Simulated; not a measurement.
# H2Sn2Ga2Ca2, PBEsol: a self-consistent calculation at fixed positions

Program: an electronic-structure code (development build), plane waves with its own PAW datasets. The cell is a known structure type with other elements put in, at an estimated volume, with no exact symmetry. It was generated, and needn't be a real material.

## Input

Lengths are in Å, energies in eV and positions fractional. Keys for the starting density, mixing and convergence are left out.

```yaml
crystal:
  lattice:
    - [2.18850905, 3.86490344, -4.98652099]
    - [-2.19043509, 3.82761832, -0.02935252]
    - [2.32278439, 3.86563243, 5.04634083]
  atoms:
    - { symbol: H, position: [0.348829, 0.676281, 0.313871] }
    - { symbol: H, position: [0.853167, 0.675154, 0.817763] }
    - { symbol: Sn, position: [0.447251, 0.32834, 0.896769] }
    - { symbol: Sn, position: [0.948392, 0.336946, 0.393112] }
    - { symbol: Ga, position: [0.025486, 0.659192, 0.639298] }
    - { symbol: Ga, position: [0.53007, 0.662342, 0.153309] }
    - { symbol: Ca, position: [0.001563, 0.996327, 0.000786] }
    - { symbol: Ca, position: [0.502133, 0.999942, 0.510635] }
kpoints:
  mp_grid: { grid: [3, 5, 3], shift: [0.5, 0.5, 0.0] }
magnetization:
  spin_polarized: false
scf:
  occupations: { method: fermi_dirac }
  lower_state_search: "off"
hamiltonian:
  pseudopotentials: { kind: paw }
  xc: pbesol
basis:
  ecutwfc: 420
```

## Result

- Free energy: -23007.8933 eV per cell, -2875.9867 eV per atom (its zero depends on the PAW datasets)
- Energy extrapolated to zero smearing: -23007.8917 eV per cell
- Valence electrons: 76
- k-points at the start of the run: 23
- Spin: not polarised

Electrons near each atom are the smooth valence density's integral over a sphere (radii in Å: H 0.66, Sn 1.40, Ga 1.40, Ca 1.40). The spheres may overlap, only waves up to 11 Å⁻¹ are summed, and the values aren't ionic charges.

| Atom | Electrons |
|---|---|
| H 1 | 0.63 |
| H 2 | 0.62 |
| Sn 3 | 12.33 |
| Sn 4 | 12.37 |
| Ga 5 | 12.14 |
| Ga 6 | 12.15 |
| Ca 7 | 8.36 |
| Ca 8 | 8.36 |

Long-wave Fourier components of the smooth valence density, as its integral over the cell times exp(-iG·r), in electrons:

| h k l | d, Å | Re | Im |
|---|---|---|---|
| 0 0 1 | 6.205 | -0.60 | -0.33 |
| 1 0 0 | 6.067 | 0.10 | 0.27 |
| 1 0 -1 | 5.015 | -20.7 | -7.81 |
| 1 1 0 | 4.057 | -1.08 | 0.13 |
| 0 1 1 | 4.017 | 1.37 | 0.25 |
| 1 0 1 | 3.877 | -7.87 | 2.40 |
| 1 1 1 | 3.846 | -6.97 | -1.77 |
| 0 1 0 | 3.820 | -8.13 | 1.80 |
| 0 0 2 | 3.102 | 9.65 | -1.25 |
| 1 0 -2 | 3.096 | 1.05 | -0.80 |
| 1 1 -1 | 3.073 | 41.2 | 7.83 |
| 2 1 0 | 3.052 | 8.59 | 0.40 |
| 0 1 2 | 3.052 | 40.1 | -8.14 |
| 2 0 -1 | 3.045 | -0.14 | 0.21 |

This state isn't known to be the ground state.
